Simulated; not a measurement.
# O6Zr2Ca2, r2SCAN: a self-consistent calculation at fixed positions

Program: an electronic-structure code (development build), plane waves with its own PAW datasets. The cell is a slab in vacuum. It was generated, and needn't be a real material.

## Input

Lengths are in Å, energies in eV and positions fractional. Keys for the starting density, mixing and convergence are left out.

```yaml
crystal:
  lattice:
    - [3.958022, 0.0, 0.0]
    - [-0.187568, -4.146023, 0.0]
    - [0.0, 0.0, 23.18739022]
  atoms:
    - { symbol: O, position: [0.475532, 0.053968, 0.45351582] }
    - { symbol: O, position: [0.448123, 0.110138, 0.63049789] }
    - { symbol: O, position: [0.953942, 0.533659, 0.45563875] }
    - { symbol: O, position: [0.931319, 0.613404, 0.6252398] }
    - { symbol: O, position: [0.483734, 0.509299, 0.36657856] }
    - { symbol: O, position: [0.501041, 0.583685, 0.53664944] }
    - { symbol: Zr, position: [0.486055, 0.547914, 0.44962235] }
    - { symbol: Zr, position: [0.426816, 0.623058, 0.63342145] }
    - { symbol: Ca, position: [0.998331, 0.031687, 0.36814182] }
    - { symbol: Ca, position: [0.952726, 0.063077, 0.54191099] }
kpoints:
  mp_grid: { grid: [5, 4, 1], shift: [0.0, 0.0, 0.0] }
magnetization:
  spin_polarized: false
scf:
  occupations: { method: fermi_dirac }
  lower_state_search: "off"
hamiltonian:
  pseudopotentials: { kind: paw }
  xc: r2scan
efield:
  axis: 3
  dipole_correction: true
  amplitude: -0.184
basis:
  ecutwfc: 500
```

## Result

- Free energy: -15459.2368 eV per cell, -1545.9237 eV per atom (its zero depends on the PAW datasets)
- Energy extrapolated to zero smearing: -15459.2368 eV per cell
- Valence electrons: 80
- k-points at the start of the run: 11
- Spin: not polarised

Electrons near each atom are the smooth valence density's integral over a sphere (radii in Å: O 0.95, Zr 1.40, Ca 1.40). The spheres may overlap, only waves up to 11 Å⁻¹ are summed, and the values aren't ionic charges.

| Atom | Electrons |
|---|---|
| O 1 | 5.77 |
| O 2 | 5.73 |
| O 3 | 5.86 |
| O 4 | 5.81 |
| O 5 | 5.68 |
| O 6 | 5.71 |
| Zr 7 | 11.07 |
| Zr 8 | 10.39 |
| Ca 9 | 8.22 |
| Ca 10 | 8.24 |

Long-wave Fourier components of the smooth valence density, as the integral over the cell of the density times exp(-iG·r), in electrons:

| h k l | d, Å | Re | Im |
|---|---|---|---|
| 0 0 1 | 23.187 | -65.0 | 2.61 |
| 0 0 2 | 11.594 | 29.7 | -2.08 |
| 0 0 3 | 7.729 | 4.38 | -2.26 |
| 0 0 4 | 5.797 | -19.3 | 8.13 |
| 0 0 5 | 4.638 | 12.5 | -12.0 |
| 0 1 0 | 4.146 | -10.0 | 6.06 |
| 0 1 1 | 4.081 | 4.33 | -6.35 |
| 0 1 -1 | 4.081 | 12.4 | -2.88 |
| 1 0 0 | 3.954 | -12.0 | -1.20 |
| 0 1 2 | 3.904 | 0.73 | 2.25 |
| 0 1 -2 | 3.904 | -9.56 | 0.21 |
| 1 0 1 | 3.898 | 10.8 | -2.94 |
| 1 0 -1 | 3.898 | 8.46 | 3.20 |
| 0 0 6 | 3.865 | 3.89 | 11.6 |

This state isn't known to be the ground state.
